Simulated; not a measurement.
# Pr2TeN2, PBE: a self-consistent calculation at fixed positions

Program: an electronic-structure code (development build), plane waves with its own PAW datasets. The cell is a known structure type with other elements put in, then strained and with its atoms displaced. It was generated, and needn't be a real material.

## Input

Lengths are in Å, energies in eV and positions fractional. Keys for the starting density, mixing and convergence are left out.

```yaml
crystal:
  lattice:
    - [-0.051949, 4.108453, 0.105874]
    - [4.062549, -0.051949, -0.034927]
    - [2.060814, 1.859971, -6.389695]
  atoms:
    - { symbol: Pr, position: [0.368149, 0.344291, 0.320383], spin: 2, spin_axis: [-0.59621, 0.03949, -0.80186] }
    - { symbol: Pr, position: [0.607523, 0.6289, 0.708052], spin: 2, spin_axis: [-0.18706, -0.75931, -0.62326] }
    - { symbol: Te, position: [0.003504, 0.021754, 0.017319] }
    - { symbol: "N", position: [0.245366, 0.750471, 0.502057] }
    - { symbol: "N", position: [0.759891, 0.217795, 0.517882] }
kpoints:
  mp_grid: { grid: [5, 5, 3], shift: [0.0, 0.0, 0.5] }
magnetization:
  noncollinear: true
  spin_orbit: false
scf:
  occupations: { method: fermi_dirac, width: 0.024 }
hamiltonian:
  pseudopotentials: { kind: paw }
  xc: pbe
basis:
  ecutwfc: 420
```

## Result

- Free energy: -21622.9754 eV per cell, -4324.5951 eV per atom (its zero depends on the PAW datasets)
- Energy extrapolated to zero smearing: -21622.9695 eV per cell
- Valence electrons: 52
- k-points at the start of the run: 38
- Spin: spinor wavefunctions
- Total spin moment of the cell: about (-0.9, -0.7, -1.6) μB

Electrons near each atom are the smooth valence density's integral over a sphere (radii in Å: Pr 1.40, Te 1.40, N 1.02). The spheres may overlap, only waves up to 11 Å⁻¹ are summed, and the values aren't ionic charges. The spin moments are the program's own, under a smooth weight round each atom that overlaps its neighbours', so an atom can show some of a neighbour's spin and they needn't add up to the total.

| Atom | Electrons | Spin moment (x, y, z), μB |
|---|---|---|
| Pr 1 | 10.49 | -0.57, -0.41, -0.99 |
| Pr 2 | 10.49 | -0.59, -0.46, -1.04 |
| Te 3 | 14.14 | 0.04, 0.03, 0.07 |
| N 4 | 4.74 | 0.10, 0.08, 0.18 |
| N 5 | 4.72 | 0.11, 0.08, 0.19 |

Long-wave Fourier components of the smooth valence density, as its integral over the cell times exp(-iG·r), in electrons:

| h k l | d, Å | Re | Im |
|---|---|---|---|
| 0 0 1 | 6.418 | -2.71 | -0.29 |
| 1 0 0 | 3.968 | 0.75 | -1.14 |
| 0 1 1 | 3.890 | 2.93 | -2.78 |
| 0 1 0 | 3.854 | 2.81 | -2.29 |
| 1 0 1 | 3.851 | 4.78 | -1.36 |
| 0 0 2 | 3.209 | 7.81 | -1.41 |
| 1 0 -1 | 3.041 | 19.6 | 2.50 |
| 0 1 2 | 2.970 | 19.5 | -4.26 |
| 1 -1 0 | 2.923 | 13.1 | 1.75 |
| 0 1 -1 | 2.922 | 18.2 | 1.32 |
| 1 0 2 | 2.888 | 20.2 | -3.36 |
| 1 1 1 | 2.851 | 11.9 | -1.78 |
| 1 -1 -1 | 2.710 | 12.6 | 1.37 |
| 1 1 0 | 2.630 | 13.6 | -0.90 |

This state isn't known to be the ground state. An open f shell has many self-consistent states, and a run often ends in a higher one.
